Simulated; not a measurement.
# Cl6PtMn, r2SCAN: a self-consistent calculation at fixed positions

Program: an electronic-structure code (development build), plane waves with its own PAW datasets. The cell is a known structure type with other elements put in, at an estimated volume. It was generated, and needn't be a real material.

## Input

Lengths are in Å, energies in eV and positions fractional. Keys for the starting density, mixing and convergence are left out.

```yaml
crystal:
  lattice:
    - [6.526085, 0.0, 0.0]
    - [-3.263043, 5.651757, 0.0]
    - [0.0, -3.767833, 6.081606]
  atoms:
    - { symbol: Cl, position: [0.239, 0.888, 0.76] }
    - { symbol: Cl, position: [0.872, 0.111, 0.76] }
    - { symbol: Cl, position: [0.649, 0.521, 0.76] }
    - { symbol: Cl, position: [0.761, 0.112, 0.24] }
    - { symbol: Cl, position: [0.128, 0.889, 0.24] }
    - { symbol: Cl, position: [0.351, 0.479, 0.24] }
    - { symbol: Pt, position: [0.0, 0.0, 0.0] }
    - { symbol: Mn, position: [0.5, 0.0, 0.5] }
kpoints:
  mp_grid: { grid: [4, 4, 3], shift: [0.0, 0.0, 0.5] }
magnetization:
  spin_polarized: false
scf:
  occupations: { method: fermi_dirac }
  lower_state_search: "off"
hamiltonian:
  pseudopotentials: { kind: paw }
  xc: r2scan
basis:
  ecutwfc: 500
```

## Result

- Free energy: -22944.2556 eV per cell, -2868.0320 eV per atom (its zero depends on the PAW datasets)
- Energy extrapolated to zero smearing: -22944.1377 eV per cell
- Valence electrons: 75
- k-points at the start of the run: 26
- Spin: not polarised

Electrons near each atom are the smooth valence density's integral over a sphere (radii in Å: Cl 1.28, Pt 1.40, Mn 1.40). The spheres may overlap, only waves up to 11 Å⁻¹ are summed, and the values aren't ionic charges.

| Atom | Electrons |
|---|---|
| Cl 1 | 6.15 |
| Cl 2 | 6.15 |
| Cl 3 | 6.15 |
| Cl 4 | 6.15 |
| Cl 5 | 6.15 |
| Cl 6 | 6.15 |
| Pt 7 | 16.77 |
| Mn 8 | 13.70 |

Long-wave Fourier components of the smooth valence density, as its integral over the cell times exp(-iG·r), in electrons:

| h k l | d, Å | Re | Im |
|---|---|---|---|
| 0 0 1 | 6.082 | 4.49 | 0.00 |
| 0 1 -1 | 5.399 | 3.96 | 0.00 |
| 1 0 0 | 5.399 | 3.96 | 0.00 |
| 1 -1 0 | 5.399 | 3.96 | 0.00 |
| 0 1 0 | 4.804 | 32.3 | 0.00 |
| 1 0 -1 | 4.804 | 32.3 | 0.00 |
| 1 -1 1 | 4.804 | 32.3 | 0.00 |
| 1 0 1 | 3.550 | 18.8 | 0.00 |
| 0 1 -2 | 3.550 | 18.8 | 0.00 |
| 1 -1 -1 | 3.550 | 18.8 | 0.00 |
| 1 1 -1 | 3.263 | 11.8 | 0.00 |
| 1 -2 1 | 3.263 | 11.8 | 0.00 |
| 2 -1 0 | 3.263 | 11.8 | 0.00 |
| 0 1 1 | 3.066 | -0.22 | 0.00 |

This state isn't known to be the ground state.
